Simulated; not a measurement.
# Mo4B2, r2SCAN with spin-orbit coupling: a self-consistent calculation at fixed positions

Program: an electronic-structure code (development build), plane waves with its own PAW datasets. The cell matches entry 1511240 of the Crystallography Open Database, at 0.994 times its volume per atom.

## Input

Lengths are in Å, energies in eV and positions fractional. Keys for the starting density, mixing and convergence are left out.

```yaml
crystal:
  lattice:
    - [-2.767546, 2.767546, 2.364413]
    - [2.767546, -2.767546, 2.364413]
    - [2.767546, 2.767546, -2.364413]
  atoms:
    - { symbol: Mo, position: [0.6697, 0.1697, 0.8394], spin: 2, spin_axis: [0.60524, 0.60524, -0.51708] }
    - { symbol: Mo, position: [0.1697, 0.3303, 0.5], spin: 2, spin_axis: [0.60524, 0.60524, -0.51708] }
    - { symbol: Mo, position: [0.3303, 0.8303, 0.1606], spin: 2, spin_axis: [0.60524, 0.60524, -0.51708] }
    - { symbol: Mo, position: [0.8303, 0.6697, 0.5], spin: 2, spin_axis: [0.60524, 0.60524, -0.51708] }
    - { symbol: B, position: [0.25, 0.25, 0.0] }
    - { symbol: B, position: [0.75, 0.75, 0.0] }
kpoints:
  mp_grid: { grid: [5, 5, 5], shift: [0.0, 0.0, 0.0] }
magnetization:
  noncollinear: true
  spin_orbit: true
scf:
  occupations: { method: fermi_dirac, width: 0.0381 }
hamiltonian:
  pseudopotentials: { kind: paw_fr }
  xc: r2scan
basis:
  ecutwfc: 500
```

## Result

- Free energy: -20162.5619 eV per cell, -3360.4270 eV per atom (its zero depends on the PAW datasets)
- Energy extrapolated to zero smearing: -20162.5546 eV per cell
- Valence electrons: 62
- k-points at the start of the run: 39
- Spin: spinor wavefunctions, with every site's spin moment under 0.01 μB

Electrons near each atom are the smooth valence density's integral over a sphere (radii in Å: Mo 1.40, B 1.15). The spheres may overlap, only waves up to 11 Å⁻¹ are summed, and the values aren't ionic charges.

| Atom | Electrons |
|---|---|
| Mo 1 | 12.98 |
| Mo 2 | 12.98 |
| Mo 3 | 12.98 |
| Mo 4 | 12.98 |
| B 5 | 3.05 |
| B 6 | 3.05 |

Long-wave Fourier components of the smooth valence density, as its integral over the cell times exp(-iG·r), in electrons:

| h k l | d, Å | Re | Im |
|---|---|---|---|
| 0 0 1 | 3.914 | -5.32 | 0.00 |
| 1 -1 0 | 3.914 | -5.32 | 0.00 |
| 1 -1 1 | 2.768 | -12.6 | 0.00 |
| 1 -1 -1 | 2.768 | -12.6 | 0.00 |
| 1 1 -1 | 2.364 | 21.0 | 0.00 |
| 0 1 1 | 2.193 | 14.9 | 0.00 |
| 0 1 -2 | 2.193 | -14.9 | 0.00 |
| 1 0 1 | 2.193 | -14.9 | 0.00 |
| 1 0 -2 | 2.193 | 14.9 | 0.00 |
| 1 -2 0 | 2.193 | -14.9 | 0.00 |
| 1 -2 1 | 2.193 | 14.9 | 0.00 |
| 2 -1 0 | 2.193 | 14.9 | 0.00 |
| 2 -1 -1 | 2.193 | -14.9 | 0.00 |
| 2 0 -1 | 2.024 | -5.21 | 0.00 |

This state isn't known to be the ground state.
